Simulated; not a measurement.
# B4Ir4Ca2, r2SCAN: a self-consistent calculation at fixed positions

Program: an electronic-structure code (development build), plane waves with its own PAW datasets. The cell matches entry 7209442 of the Crystallography Open Database, at 0.990 times its volume per atom.

## Input

Lengths are in Å, energies in eV and positions fractional. Keys for the starting density, mixing and convergence are left out.

```yaml
crystal:
  lattice:
    - [0.0, 4.612942, 2.928623]
    - [0.0, -4.612942, 2.928623]
    - [5.345471, 0.0, -2.928623]
  atoms:
    - { symbol: B, position: [0.3202, 0.6798, 0.0] }
    - { symbol: B, position: [0.6798, 0.3202, 0.0] }
    - { symbol: B, position: [0.4298, 0.5702, 0.5] }
    - { symbol: B, position: [0.0702, 0.9298, 0.5] }
    - { symbol: Ir, position: [0.371, 0.371, 0.742] }
    - { symbol: Ir, position: [0.629, 0.629, 0.258] }
    - { symbol: Ir, position: [0.379, 0.879, 0.758] }
    - { symbol: Ir, position: [0.121, 0.621, 0.242] }
    - { symbol: Ca, position: [0.0, 0.0, 0.0] }
    - { symbol: Ca, position: [0.75, 0.25, 0.5] }
kpoints:
  mp_grid: { grid: [4, 4, 4], shift: [0.5, 0.5, 0.5] }
magnetization:
  spin_polarized: false
scf:
  occupations: { method: fermi_dirac }
  lower_state_search: "off"
hamiltonian:
  pseudopotentials: { kind: paw }
  xc: r2scan
basis:
  ecutwfc: 500
```

## Result

- Free energy: -52072.2079 eV per cell, -5207.2208 eV per atom (its zero depends on the PAW datasets)
- Energy extrapolated to zero smearing: -52072.1725 eV per cell
- Valence electrons: 100
- k-points at the start of the run: 15
- Spin: not polarised

Electrons near each atom are the smooth valence density's integral over a sphere (radii in Å: B 1.15, Ir 1.40, Ca 1.40). The spheres may overlap, only waves up to 11 Å⁻¹ are summed, and the values aren't ionic charges.

| Atom | Electrons |
|---|---|
| B 1 | 3.23 |
| B 2 | 3.23 |
| B 3 | 3.23 |
| B 4 | 3.23 |
| Ir 5 | 16.52 |
| Ir 6 | 16.52 |
| Ir 7 | 16.52 |
| Ir 8 | 16.52 |
| Ca 9 | 8.47 |
| Ca 10 | 8.47 |

Long-wave Fourier components of the smooth valence density, as its integral over the cell times exp(-iG·r), in electrons:

| h k l | d, Å | Re | Im |
|---|---|---|---|
| 0 1 0 | 4.488 | -12.7 | 12.7 |
| 0 1 -1 | 4.488 | -12.7 | -12.7 |
| 1 0 0 | 4.488 | -12.7 | -12.7 |
| 1 0 -1 | 4.488 | -12.7 | 12.7 |
| 1 -1 1 | 3.492 | 5.77 | 0.00 |
| 1 -1 -1 | 3.492 | 5.77 | 0.00 |
| 0 1 1 | 2.891 | 18.9 | 18.9 |
| 0 1 -2 | 2.891 | 18.9 | -18.9 |
| 1 0 1 | 2.891 | 18.9 | -18.9 |
| 1 0 -2 | 2.891 | 18.9 | 18.9 |
| 0 0 2 | 2.673 | -20.2 | 0.00 |
| 1 -2 0 | 2.639 | -4.90 | 4.90 |
| 1 -2 1 | 2.639 | -4.90 | -4.90 |
| 2 -1 0 | 2.639 | -4.90 | 4.90 |

This state isn't known to be the ground state.
